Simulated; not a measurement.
# Ru3Zr3Si3, a composed functional: a self-consistent calculation at fixed positions

Program: an electronic-structure code (development build), plane waves with its own PAW datasets. The cell is a slab in vacuum. It was generated, and needn't be a real material.

## Input

Lengths are in Å, energies in eV and positions fractional. Keys for the starting density, mixing and convergence are left out.

```yaml
crystal:
  lattice:
    - [6.479384, 0.0, 0.0]
    - [-0.011464, 3.511075, 0.0]
    - [0.0, 0.0, 21.60272437]
  atoms:
    - { symbol: Ru, position: [0.932586, 0.990061, 0.46437677] }
    - { symbol: Ru, position: [0.411554, 0.002216, 0.60653111] }
    - { symbol: Ru, position: [0.303507, 0.012508, 0.39514246] }
    - { symbol: Zr, position: [0.745497, 0.497907, 0.55919953] }
    - { symbol: Zr, position: [0.250088, 0.494197, 0.514895] }
    - { symbol: Zr, position: [0.640121, 0.511188, 0.39346889] }
    - { symbol: Si, position: [0.055942, 0.499447, 0.39440708] }
    - { symbol: Si, position: [0.549837, 0.991075, 0.48756333] }
    - { symbol: Si, position: [0.045378, 0.007487, 0.58133063] }
kpoints:
  mp_grid: { grid: [3, 5, 1], shift: [0.0, 0.0, 0.0] }
magnetization:
  spin_polarized: false
scf:
  occupations: { method: fermi_dirac, width: 0.0274 }
  lower_state_search: "off"
hamiltonian:
  pseudopotentials: { kind: paw }
  xc:
    exchange: { pbe: { weight: 1.0, kappa: 0.641, mu: 0.2463 } }
    correlation: lda
efield:
  axis: 3
  dipole_correction: true
basis:
  ecutwfc: 420
```

## Result

- Free energy: -32508.0261 eV per cell, -3612.0029 eV per atom (its zero depends on the PAW datasets)
- Energy extrapolated to zero smearing: -32508.0180 eV per cell
- Valence electrons: 96
- k-points at the start of the run: 8
- Spin: not polarised

Electrons near each atom are the smooth valence density's integral over a sphere (radii in Å: Ru 1.40, Zr 1.40, Si 1.40). The spheres may overlap, only waves up to 11 Å⁻¹ are summed, and the values aren't ionic charges.

| Atom | Electrons |
|---|---|
| Ru 1 | 15.40 |
| Ru 2 | 15.05 |
| Ru 3 | 15.29 |
| Zr 4 | 10.17 |
| Zr 5 | 10.26 |
| Zr 6 | 10.05 |
| Si 7 | 3.80 |
| Si 8 | 3.86 |
| Si 9 | 3.66 |

Long-wave Fourier components of the smooth valence density, as its integral over the cell times exp(-iG·r), in electrons:

| h k l | d, Å | Re | Im |
|---|---|---|---|
| 0 0 1 | 21.603 | -82.8 | -6.11 |
| 0 0 2 | 10.801 | 49.5 | 8.75 |
| 0 0 3 | 7.201 | -11.8 | -6.86 |
| 1 0 0 | 6.479 | -7.50 | -8.52 |
| 1 0 1 | 6.206 | 3.38 | 2.38 |
| 1 0 -1 | 6.206 | 4.28 | 9.78 |
| 1 0 2 | 5.556 | 5.94 | 6.27 |
| 1 0 -2 | 5.556 | 4.40 | -6.66 |
| 0 0 4 | 5.401 | -15.3 | 2.18 |
| 1 0 3 | 4.817 | -15.5 | -13.5 |
| 1 0 -3 | 4.817 | -13.8 | 2.11 |
| 0 0 5 | 4.321 | 24.2 | 2.30 |
| 1 0 4 | 4.149 | 20.1 | 16.0 |
| 1 0 -4 | 4.149 | 19.1 | 0.35 |

This state isn't known to be the ground state.
